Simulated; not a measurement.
# SnCs2Cl6, a composed functional: a self-consistent calculation at fixed positions

Program: an electronic-structure code (development build), plane waves with its own PAW datasets. The cell is strained, with displaced atoms. It was generated, and needn't be a real material.

## Input

Lengths are in Å, energies in eV and positions fractional. Keys for the starting density, mixing and convergence are left out.

```yaml
crystal:
  lattice:
    - [0.027543, 5.33296, 5.158906]
    - [5.232352, 0.146448, 5.040002]
    - [5.304779, 5.286483, 0.07402]
  atoms:
    - { symbol: Sn, position: [0.995737, 0.010292, 0.991039] }
    - { symbol: Cs, position: [0.248258, 0.26665, 0.244595] }
    - { symbol: Cs, position: [0.745774, 0.762891, 0.737244] }
    - { symbol: Cl, position: [0.766069, 0.236307, 0.238724] }
    - { symbol: Cl, position: [0.234758, 0.760303, 0.231595] }
    - { symbol: Cl, position: [0.240064, 0.767942, 0.758395] }
    - { symbol: Cl, position: [0.770136, 0.2333, 0.764023] }
    - { symbol: Cl, position: [0.232867, 0.237292, 0.772536] }
    - { symbol: Cl, position: [0.771711, 0.765707, 0.242658] }
kpoints:
  mp_grid: { grid: [2, 2, 2], shift: [0, 0, 0] }
magnetization:
  spin_polarized: false
scf:
  occupations: { method: fermi_dirac }
hamiltonian:
  pseudopotentials: { kind: paw }
  xc:
    exchange: pbe
    correlation: pbe
    exx: { coeff: 0.146, omega: 0.281 }
basis:
  ecutwfc: 420
```

## Result

The hybrid ran on the mesh above. Its free energy and density were then corrected to a 3×3×3 mesh, by adding the change that a PBE run showed between the two meshes.

- Free energy: -23866.8256 eV per cell, -2651.8695 eV per atom (its zero depends on the PAW datasets)
- Valence electrons: 74
- k-points at the start of the run: 8
- Spin: not polarised

Electrons near each atom are the smooth valence density's integral over a sphere (radii in Å: Sn 1.40, Cs 1.40, Cl 1.28). The spheres may overlap, only waves up to 11 Å⁻¹ are summed, and the values aren't ionic charges.

| Atom | Electrons |
|---|---|
| Sn 1 | 12.32 |
| Cs 2 | 6.69 |
| Cs 3 | 6.69 |
| Cl 4 | 6.23 |
| Cl 5 | 6.23 |
| Cl 6 | 6.23 |
| Cl 7 | 6.26 |
| Cl 8 | 6.26 |
| Cl 9 | 6.26 |

Long-wave Fourier components of the smooth valence density, as the integral over the cell of the density times exp(-iG·r), in electrons:

| h k l | d, Å | Re | Im |
|---|---|---|---|
| 1 1 1 | 6.079 | 16.2 | 0.06 |
| 1 0 0 | 6.039 | 15.4 | 0.20 |
| 0 0 1 | 5.962 | 14.4 | 0.54 |
| 0 1 0 | 5.853 | 14.6 | -0.67 |
| 0 1 1 | 5.254 | 10.5 | 0.13 |
| 1 0 1 | 5.233 | 10.6 | -0.78 |
| 1 1 0 | 5.060 | 10.7 | 0.40 |
| 1 1 2 | 3.744 | 9.02 | -0.17 |
| 2 1 1 | 3.708 | 9.32 | 0.78 |
| 1 -1 0 | 3.672 | 8.88 | 2.11 |
| 1 0 -1 | 3.661 | 8.94 | -0.89 |
| 1 2 1 | 3.628 | 8.87 | 0.03 |
| 0 1 -1 | 3.571 | 8.60 | -2.89 |
| 2 1 2 | 3.195 | 6.85 | 0.60 |

This state isn't known to be the ground state.
